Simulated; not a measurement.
# V4F6Ge4, PBE: a self-consistent calculation at fixed positions

Program: an electronic-structure code (development build), plane waves with its own PAW datasets. The cell is disordered. It was generated, and needn't be a real material.

## Input

Lengths are in Å, energies in eV and positions fractional. Keys for the starting density, mixing and convergence are left out.

```yaml
crystal:
  lattice:
    - [6.26685, -0.990372, -0.400356]
    - [0.14584, 6.424331, -0.999078]
    - [-0.232482, 0.496779, 5.443253]
  atoms:
    - { symbol: V, position: [0.93669, 0.895374, 0.575481] }
    - { symbol: V, position: [0.953982, 0.525663, 0.882251] }
    - { symbol: V, position: [0.640335, 0.234122, 0.488301] }
    - { symbol: V, position: [0.623637, 0.743164, 0.117027] }
    - { symbol: F, position: [0.457325, 0.383099, 0.135868] }
    - { symbol: F, position: [0.054739, 0.890001, 0.048126] }
    - { symbol: F, position: [0.081916, 0.249173, 0.65313] }
    - { symbol: F, position: [0.185645, 0.256466, 0.07074] }
    - { symbol: F, position: [0.268325, 0.775741, 0.936709] }
    - { symbol: F, position: [0.598085, 0.617417, 0.523108] }
    - { symbol: Ge, position: [0.42103, 0.091022, 0.892101] }
    - { symbol: Ge, position: [0.369194, 0.467048, 0.750181] }
    - { symbol: Ge, position: [0.839284, 0.130315, 0.027876] }
    - { symbol: Ge, position: [0.359678, 0.843793, 0.479056] }
kpoints:
  mp_grid: { grid: [3, 3, 4], shift: [0.0, 0.5, 0.5] }
magnetization:
  spin_polarized: false
scf:
  occupations: { method: fermi_dirac }
  lower_state_search: "off"
hamiltonian:
  pseudopotentials: { kind: paw }
  xc: pbe
basis:
  ecutwfc: 420
```

## Result

- Free energy: -33664.3537 eV per cell, -2404.5967 eV per atom (its zero depends on the PAW datasets)
- Energy extrapolated to zero smearing: -33664.0664 eV per cell
- Valence electrons: 150
- k-points at the start of the run: 18
- Spin: not polarised

Electrons near each atom are the smooth valence density's integral over a sphere (radii in Å: V 1.40, F 0.96, Ge 1.40). The spheres may overlap, only waves up to 11 Å⁻¹ are summed, and the values aren't ionic charges.

| Atom | Electrons |
|---|---|
| V 1 | 11.57 |
| V 2 | 11.60 |
| V 3 | 11.60 |
| V 4 | 11.67 |
| F 5 | 6.70 |
| F 6 | 6.67 |
| F 7 | 6.66 |
| F 8 | 6.70 |
| F 9 | 6.71 |
| F 10 | 6.66 |
| Ge 11 | 12.81 |
| Ge 12 | 12.76 |
| Ge 13 | 12.76 |
| Ge 14 | 12.69 |

Long-wave Fourier components of the smooth valence density, as its integral over the cell times exp(-iG·r), in electrons:

| h k l | d, Å | Re | Im |
|---|---|---|---|
| 0 1 0 | 6.434 | 8.51 | -1.74 |
| 1 0 0 | 6.258 | -12.7 | -5.59 |
| 0 0 1 | 5.415 | 17.0 | 19.4 |
| 1 -1 0 | 4.812 | 6.49 | 3.47 |
| 1 0 -1 | 4.381 | -3.46 | -12.7 |
| 0 1 -1 | 4.316 | -6.05 | -0.23 |
| 1 1 0 | 4.218 | 11.7 | 1.07 |
| 0 1 1 | 3.989 | 5.22 | -16.4 |
| 1 0 1 | 3.858 | 23.0 | 1.40 |
| 1 -1 -1 | 3.668 | -2.18 | 7.20 |
| 1 1 -1 | 3.576 | -6.33 | 8.43 |
| 1 -1 1 | 3.530 | 3.63 | -1.86 |
| 0 2 0 | 3.217 | -12.3 | 5.13 |
| 2 0 0 | 3.129 | 14.3 | 16.9 |

This state isn't known to be the ground state.
